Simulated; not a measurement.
# P8Pb4, PBE: a self-consistent calculation at fixed positions

Program: an electronic-structure code (development build), plane waves with its own PAW datasets. The cell is disordered. It was generated, and needn't be a real material.

## Input

Lengths are in Å, energies in eV and positions fractional. Keys for the starting density, mixing and convergence are left out.

```yaml
crystal:
  lattice:
    - [5.877463, -0.137861, 1.155828]
    - [1.024259, 6.547866, 0.873542]
    - [0.717422, 0.855919, 6.937965]
  atoms:
    - { symbol: P, position: [0.771943, 0.153446, 0.420533] }
    - { symbol: P, position: [0.039005, 0.319957, 0.879068] }
    - { symbol: P, position: [0.631263, 0.220832, 0.79319] }
    - { symbol: P, position: [0.534222, 0.872592, 0.05907] }
    - { symbol: P, position: [0.926667, 0.75743, 0.793143] }
    - { symbol: P, position: [0.765588, 0.511244, 0.153383] }
    - { symbol: P, position: [0.245051, 0.084612, 0.309642] }
    - { symbol: P, position: [0.291908, 0.653385, 0.401916] }
    - { symbol: Pb, position: [0.980843, 0.901876, 0.126851] }
    - { symbol: Pb, position: [0.337768, 0.490825, 0.046408] }
    - { symbol: Pb, position: [0.346648, 0.968139, 0.700772] }
    - { symbol: Pb, position: [0.712441, 0.623825, 0.534904] }
kpoints:
  mp_grid: { grid: [3, 3, 3], shift: [0.5, 0.0, 0.5] }
magnetization:
  spin_polarized: false
scf:
  occupations: { method: fermi_dirac }
  lower_state_search: "off"
hamiltonian:
  pseudopotentials: { kind: paw }
  xc: pbe
basis:
  ecutwfc: 420
```

## Result

- Free energy: -53664.2833 eV per cell, -4472.0236 eV per atom (its zero depends on the PAW datasets)
- Energy extrapolated to zero smearing: -53664.1655 eV per cell
- Valence electrons: 96
- k-points at the start of the run: 14
- Spin: not polarised

Electrons near each atom are the smooth valence density's integral over a sphere (radii in Å: P 1.39, Pb 1.40). The spheres may overlap, only waves up to 11 Å⁻¹ are summed, and the values aren't ionic charges.

| Atom | Electrons |
|---|---|
| P 1 | 4.16 |
| P 2 | 4.14 |
| P 3 | 4.23 |
| P 4 | 4.39 |
| P 5 | 4.22 |
| P 6 | 4.32 |
| P 7 | 4.22 |
| P 8 | 4.18 |
| Pb 9 | 12.08 |
| Pb 10 | 12.01 |
| Pb 11 | 12.04 |
| Pb 12 | 12.01 |

Long-wave Fourier components of the smooth valence density, as its integral over the cell times exp(-iG·r), in electrons:

| h k l | d, Å | Re | Im |
|---|---|---|---|
| 0 0 1 | 6.546 | 7.29 | -0.23 |
| 0 1 0 | 6.425 | 2.46 | 14.5 |
| 1 0 0 | 5.718 | -3.00 | -2.30 |
| 0 1 1 | 5.234 | 0.79 | 1.05 |
| 1 0 1 | 4.997 | 7.05 | -19.6 |
| 1 1 1 | 4.532 | 18.4 | 7.18 |
| 1 1 0 | 4.460 | 2.81 | -4.35 |
| 0 1 -1 | 4.130 | -3.46 | -6.96 |
| 1 -1 0 | 4.105 | 9.68 | -8.40 |
| 1 0 -1 | 3.841 | 4.52 | -2.61 |
| 1 -1 1 | 3.538 | 11.5 | -1.95 |
| 1 -1 -1 | 3.420 | -0.76 | 20.2 |
| 0 0 2 | 3.273 | 4.97 | -14.8 |
| 1 1 2 | 3.265 | 1.71 | 2.97 |

This state isn't known to be the ground state.
